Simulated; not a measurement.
# In2Ce4Ge4, PBE: a self-consistent calculation at fixed positions

Program: an electronic-structure code (development build), plane waves with its own PAW datasets. The cell is disordered. It was generated, and needn't be a real material.

## Input

Lengths are in Å, energies in eV and positions fractional. Keys for the starting density, mixing and convergence are left out.

```yaml
crystal:
  lattice:
    - [5.752911, -1.566252, 1.129656]
    - [-0.675662, 6.266832, -0.222128]
    - [-1.507205, -0.72591, 7.217636]
  atoms:
    - { symbol: In, position: [0.104457, 0.208132, 0.666697] }
    - { symbol: In, position: [0.873728, 0.668895, 0.003948] }
    - { symbol: Ce, position: [0.620833, 0.155264, 0.847451] }
    - { symbol: Ce, position: [0.348981, 0.600247, 0.969567] }
    - { symbol: Ce, position: [0.458607, 0.066604, 0.29729] }
    - { symbol: Ce, position: [0.489813, 0.601093, 0.487552] }
    - { symbol: Ge, position: [0.953435, 0.33389, 0.196379] }
    - { symbol: Ge, position: [0.180904, 0.834071, 0.645172] }
    - { symbol: Ge, position: [0.879526, 0.448796, 0.561918] }
    - { symbol: Ge, position: [0.141896, 0.099953, 0.00563] }
kpoints:
  mp_grid: { grid: [3, 3, 3], shift: [0.0, 0.5, 0.5] }
magnetization:
  spin_polarized: false
scf:
  occupations: { method: fermi_dirac }
  lower_state_search: "off"
hamiltonian:
  pseudopotentials: { kind: paw }
  xc: pbe
basis:
  ecutwfc: 420
```

## Result

- Free energy: -54678.6743 eV per cell, -5467.8674 eV per atom (its zero depends on the PAW datasets)
- Energy extrapolated to zero smearing: -54678.1824 eV per cell
- Valence electrons: 130
- k-points at the start of the run: 14
- Spin: not polarised

Electrons near each atom are the smooth valence density's integral over a sphere (radii in Å: In 1.40, Ce 1.40, Ge 1.40). The spheres may overlap, only waves up to 11 Å⁻¹ are summed, and the values aren't ionic charges.

| Atom | Electrons |
|---|---|
| In 1 | 11.76 |
| In 2 | 11.59 |
| Ce 3 | 9.43 |
| Ce 4 | 9.45 |
| Ce 5 | 9.39 |
| Ce 6 | 9.38 |
| Ge 7 | 12.95 |
| Ge 8 | 13.06 |
| Ge 9 | 13.03 |
| Ge 10 | 13.11 |

Long-wave Fourier components of the smooth valence density, as its integral over the cell times exp(-iG·r), in electrons:

| h k l | d, Å | Re | Im |
|---|---|---|---|
| 0 0 1 | 7.361 | 5.90 | 12.1 |
| 0 1 0 | 5.836 | -5.57 | -12.8 |
| 1 0 0 | 5.649 | 21.0 | -11.7 |
| 1 -1 0 | 5.094 | -12.1 | -6.97 |
| 0 1 -1 | 4.846 | 14.6 | -6.39 |
| 1 0 -1 | 4.544 | -3.25 | -5.85 |
| 1 0 1 | 4.421 | 13.9 | 4.42 |
| 0 1 1 | 4.341 | 2.23 | 1.99 |
| 1 -1 1 | 4.339 | 19.9 | 4.71 |
| 1 -1 -1 | 4.053 | 5.60 | -3.63 |
| 0 0 2 | 3.681 | 16.3 | -21.3 |
| 1 1 0 | 3.474 | -2.25 | -31.2 |
| 0 1 -2 | 3.284 | -11.6 | 10.7 |
| 1 1 -1 | 3.249 | -3.13 | -3.57 |

This state isn't known to be the ground state.
